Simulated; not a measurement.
# Ho2P2O8, r2SCAN: a self-consistent calculation at fixed positions

Program: an electronic-structure code (development build), plane waves with its own PAW datasets. The cell is a known structure type with other elements put in, at an estimated volume. It was generated, and needn't be a real material.

## Input

Lengths are in Å, energies in eV and positions fractional. Keys for the starting density, mixing and convergence are left out.

```yaml
crystal:
  lattice:
    - [-3.475489, 3.475489, 3.039388]
    - [3.475489, -3.475489, 3.039388]
    - [3.475489, 3.475489, -3.039388]
  atoms:
    - { symbol: Ho, position: [0.0, 0.0, 0.0] }
    - { symbol: Ho, position: [0.75, 0.25, 0.5] }
    - { symbol: P, position: [0.5, 0.5, 0.0] }
    - { symbol: P, position: [0.25, 0.75, 0.5] }
    - { symbol: O, position: [0.5158, 0.3432, 0.1726] }
    - { symbol: O, position: [0.0932, 0.4206, 0.3274] }
    - { symbol: O, position: [0.1706, 0.3432, 0.8274] }
    - { symbol: O, position: [0.0932, 0.7658, 0.6726] }
    - { symbol: O, position: [0.2342, 0.9068, 0.3274] }
    - { symbol: O, position: [0.6568, 0.4842, 0.8274] }
    - { symbol: O, position: [0.5794, 0.9068, 0.6726] }
    - { symbol: O, position: [0.6568, 0.8294, 0.1726] }
kpoints:
  mp_grid: { grid: [4, 4, 4], shift: [0.5, 0.5, 0.5] }
magnetization:
  spin_polarized: false
scf:
  occupations: { method: fermi_dirac }
  lower_state_search: standard
hamiltonian:
  pseudopotentials: { kind: paw }
  xc: r2scan
basis:
  ecutwfc: 500
```

## Result

- Free energy: -28739.3453 eV per cell, -2394.9454 eV per atom (its zero depends on the PAW datasets)
- Energy extrapolated to zero smearing: -28738.9737 eV per cell
- Valence electrons: 100
- k-points at the start of the run: 32 (the crystal's symmetry wasn't imposed)
- Spin: not polarised

Electrons near each atom are the smooth valence density's integral over a sphere (radii in Å: Ho 1.40, P 1.39, O 0.95). The spheres may overlap, only waves up to 11 Å⁻¹ are summed, and the values aren't ionic charges.

| Atom | Electrons |
|---|---|
| Ho 1 | 18.77 |
| Ho 2 | 18.77 |
| P 3 | 9.93 |
| P 4 | 9.93 |
| O 5 | 5.96 |
| O 6 | 5.96 |
| O 7 | 5.96 |
| O 8 | 5.96 |
| O 9 | 5.96 |
| O 10 | 5.96 |
| O 11 | 5.96 |
| O 12 | 5.96 |

Long-wave Fourier components of the smooth valence density, as its integral over the cell times exp(-iG·r), in electrons:

| h k l | d, Å | Re | Im |
|---|---|---|---|
| 0 1 0 | 4.576 | 9.82 | -9.82 |
| 0 1 -1 | 4.576 | 9.83 | 9.82 |
| 1 0 0 | 4.576 | 9.82 | 9.83 |
| 1 0 -1 | 4.576 | 9.82 | -9.82 |
| 1 -1 1 | 3.475 | 41.8 | 0.02 |
| 1 -1 -1 | 3.475 | 41.8 | 0.00 |
| 0 1 1 | 2.768 | 4.57 | 4.58 |
| 0 1 -2 | 2.768 | 4.56 | -4.58 |
| 1 0 1 | 2.768 | 4.58 | -4.56 |
| 1 0 -2 | 2.768 | 4.58 | 4.57 |
| 1 -2 0 | 2.768 | 4.58 | -4.57 |
| 1 -2 1 | 2.768 | 4.56 | 4.58 |
| 2 -1 0 | 2.768 | 4.58 | -4.56 |
| 2 -1 -1 | 2.768 | 4.57 | 4.58 |

This state isn't known to be the ground state.
